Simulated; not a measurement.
# Bi4Fe4O12, PBE +U: a self-consistent calculation at fixed positions

Program: an electronic-structure code (development build), plane waves with its own PAW datasets. The cell matches entry 4333972 of the Crystallography Open Database, at 0.986 times its volume per atom.

## Input

Lengths are in Å, energies in eV and positions fractional. Keys for the starting density, mixing and convergence are left out.

```yaml
crystal:
  lattice:
    - [8.32616187, 4.86741169, 0.0]
    - [5.5508907, 6.4507699, 4.53901928]
    - [8.32621164, 1.58335822, 4.53901928]
  atoms:
    - { symbol: Bi, position: [0.34748, 0.19438, 0.00129] }
    - { symbol: Bi, position: [0.84748, 0.69438, 0.50129] }
    - { symbol: Bi, position: [0.0977, 0.9445, 0.7512] }
    - { symbol: Bi, position: [0.5977, 0.4445, 0.2512] }
    - { symbol: Fe, position: [0.18165, 0.02305, 0.94905] }
    - { symbol: Fe, position: [0.68165, 0.52305, 0.44905] }
    - { symbol: Fe, position: [0.42705, 0.27625, 0.19945] }
    - { symbol: Fe, position: [0.92705, 0.77625, 0.69945] }
    - { symbol: O, position: [0.21, 0.198, 0.6] }
    - { symbol: O, position: [0.71, 0.698, 0.1] }
    - { symbol: O, position: [0.084, 0.309, 0.339] }
    - { symbol: O, position: [0.584, 0.809, 0.839] }
    - { symbol: O, position: [0.1035, 0.7995, 0.3615] }
    - { symbol: O, position: [0.6035, 0.2995, 0.8615] }
    - { symbol: O, position: [0.0535, 0.3465, 0.9165] }
    - { symbol: O, position: [0.5535, 0.8465, 0.4165] }
    - { symbol: O, position: [0.228, 0.66, 0.104] }
    - { symbol: O, position: [0.728, 0.16, 0.604] }
    - { symbol: O, position: [0.239, 0.646, 0.673] }
    - { symbol: O, position: [0.739, 0.146, 0.173] }
kpoints:
  mp_grid: { grid: [4, 4, 4], shift: [0.5, 0.5, 0.0] }
magnetization:
  spin_polarized: true
scf:
  occupations: { method: fermi_dirac, width: 0.0639 }
hamiltonian:
  pseudopotentials: { kind: paw }
  xc: pbe
  hubbard:
    projectors: all-electron-ortho-atomic
    sites: [{ species: Fe, l: d, u_eff: 6.43 }]
basis:
  ecutwfc: 420
```

## Result

- Free energy: -74301.2531 eV per cell, -3715.0627 eV per atom (its zero depends on the PAW datasets)
- Energy extrapolated to zero smearing: -74301.2531 eV per cell
- Valence electrons: 196
- k-points at the start of the run: 32 (the crystal's symmetry wasn't imposed)
- Spin: collinear
- Total spin moment of the cell: about 0.0 μB

Electrons near each atom are the smooth valence density's integral over a sphere (radii in Å: Bi 1.40, Fe 1.40, O 0.95). The spheres may overlap, only waves up to 11 Å⁻¹ are summed, and the values aren't ionic charges. The spin moments are the program's own, from other spheres that don't overlap.

| Atom | Electrons | Spin moment, μB |
|---|---|---|
| Bi 1 | 12.74 | 0.00 |
| Bi 2 | 12.74 | 0.00 |
| Bi 3 | 12.71 | 0.00 |
| Bi 4 | 12.71 | 0.00 |
| Fe 5 | 15.59 | -3.89 |
| Fe 6 | 15.59 | -3.89 |
| Fe 7 | 16.01 | 3.85 |
| Fe 8 | 16.01 | 3.85 |
| O 9 | 5.71 | -0.04 |
| O 10 | 5.71 | -0.04 |
| O 11 | 5.72 | -0.04 |
| O 12 | 5.72 | -0.04 |
| O 13 | 5.71 | 0.03 |
| O 14 | 5.71 | 0.03 |
| O 15 | 5.71 | -0.04 |
| O 16 | 5.71 | -0.04 |
| O 17 | 5.73 | 0.04 |
| O 18 | 5.73 | 0.04 |
| O 19 | 5.72 | 0.04 |
| O 20 | 5.72 | 0.04 |

Long-wave Fourier components of the smooth valence density, as its integral over the cell times exp(-iG·r), in electrons:

| h k l | d, Å | Re | Im |
|---|---|---|---|
| 1 1 0 | 4.596 | -1.27 | 1.25 |
| 2 2 2 | 4.539 | 0.92 | 0.54 |
| 1 0 1 | 4.539 | -2.15 | 0.47 |
| 0 1 1 | 4.539 | -2.07 | 0.57 |
| 1 2 1 | 3.943 | 32.8 | -15.1 |
| 1 1 2 | 3.943 | 7.17 | -36.2 |
| 2 1 1 | 3.943 | 2.67 | -34.7 |
| 3 3 2 | 2.801 | -50.1 | 27.3 |
| 0 1 -1 | 2.801 | 34.6 | -42.6 |
| 1 0 -1 | 2.801 | -14.5 | -53.0 |
| 2 3 3 | 2.776 | -8.34 | -49.3 |
| 1 -1 0 | 2.775 | 30.2 | -42.5 |
| 3 2 3 | 2.775 | -48.4 | -18.9 |
| 2 3 1 | 2.392 | 0.93 | -1.65 |

This state isn't known to be the ground state.
